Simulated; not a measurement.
# TeO2Tb2, r2SCAN: a self-consistent calculation at fixed positions

Program: an electronic-structure code (development build), plane waves with its own PAW datasets. The cell matches entry 1522152 of the Crystallography Open Database, at 1.025 times its volume per atom.

## Input

Lengths are in Å, energies in eV and positions fractional. Keys for the starting density, mixing and convergence are left out.

```yaml
crystal:
  lattice:
    - [0.0, 3.971744, 0.0]
    - [3.971744, 0.0, 0.0]
    - [1.985872, 1.985872, -6.278923]
  atoms:
    - { symbol: Te, position: [0.0, 0.0, 0.0] }
    - { symbol: O, position: [0.25, 0.75, 0.5] }
    - { symbol: O, position: [0.75, 0.25, 0.5] }
    - { symbol: Tb, position: [0.33894, 0.33894, 0.32212] }
    - { symbol: Tb, position: [0.66106, 0.66106, 0.67788] }
kpoints:
  mp_grid: { grid: [5, 5, 3], shift: [0.5, 0.5, 0.5] }
magnetization:
  spin_polarized: false
scf:
  occupations: { method: fermi_dirac }
  lower_state_search: standard
hamiltonian:
  pseudopotentials: { kind: paw }
  xc: r2scan
basis:
  ecutwfc: 500
```

## Result

- Free energy: -28044.8394 eV per cell, -5608.9679 eV per atom (its zero depends on the PAW datasets)
- Energy extrapolated to zero smearing: -28044.8201 eV per cell
- Valence electrons: 66
- k-points at the start of the run: 38 (the crystal's symmetry wasn't imposed)
- Spin: not polarised

Electrons near each atom are the smooth valence density's integral over a sphere (radii in Å: Te 1.40, O 0.95, Tb 1.40). The spheres may overlap, only waves up to 11 Å⁻¹ are summed, and the values aren't ionic charges.

| Atom | Electrons |
|---|---|
| Te 1 | 14.20 |
| O 2 | 5.75 |
| O 3 | 5.75 |
| Tb 4 | 16.81 |
| Tb 5 | 16.81 |

Long-wave Fourier components of the smooth valence density, as its integral over the cell times exp(-iG·r), in electrons:

| h k l | d, Å | Re | Im |
|---|---|---|---|
| 0 0 1 | 6.279 | -11.9 | 0.00 |
| 0 1 0 | 3.787 | -2.92 | -0.01 |
| 0 1 1 | 3.787 | -2.92 | -0.01 |
| 1 0 0 | 3.787 | -2.92 | 0.01 |
| 1 0 1 | 3.787 | -2.92 | 0.01 |
| 0 0 2 | 3.139 | 4.47 | 0.00 |
| 0 1 2 | 2.881 | 31.4 | 0.02 |
| 0 1 -1 | 2.881 | 31.4 | 0.02 |
| 1 0 2 | 2.881 | 31.4 | -0.02 |
| 1 0 -1 | 2.881 | 31.4 | -0.02 |
| 1 1 1 | 2.808 | 22.0 | 0.00 |
| 1 -1 0 | 2.808 | 22.0 | -0.05 |
| 1 1 0 | 2.564 | 7.29 | 0.00 |
| 1 1 2 | 2.564 | 7.29 | 0.00 |

This state isn't known to be the ground state.
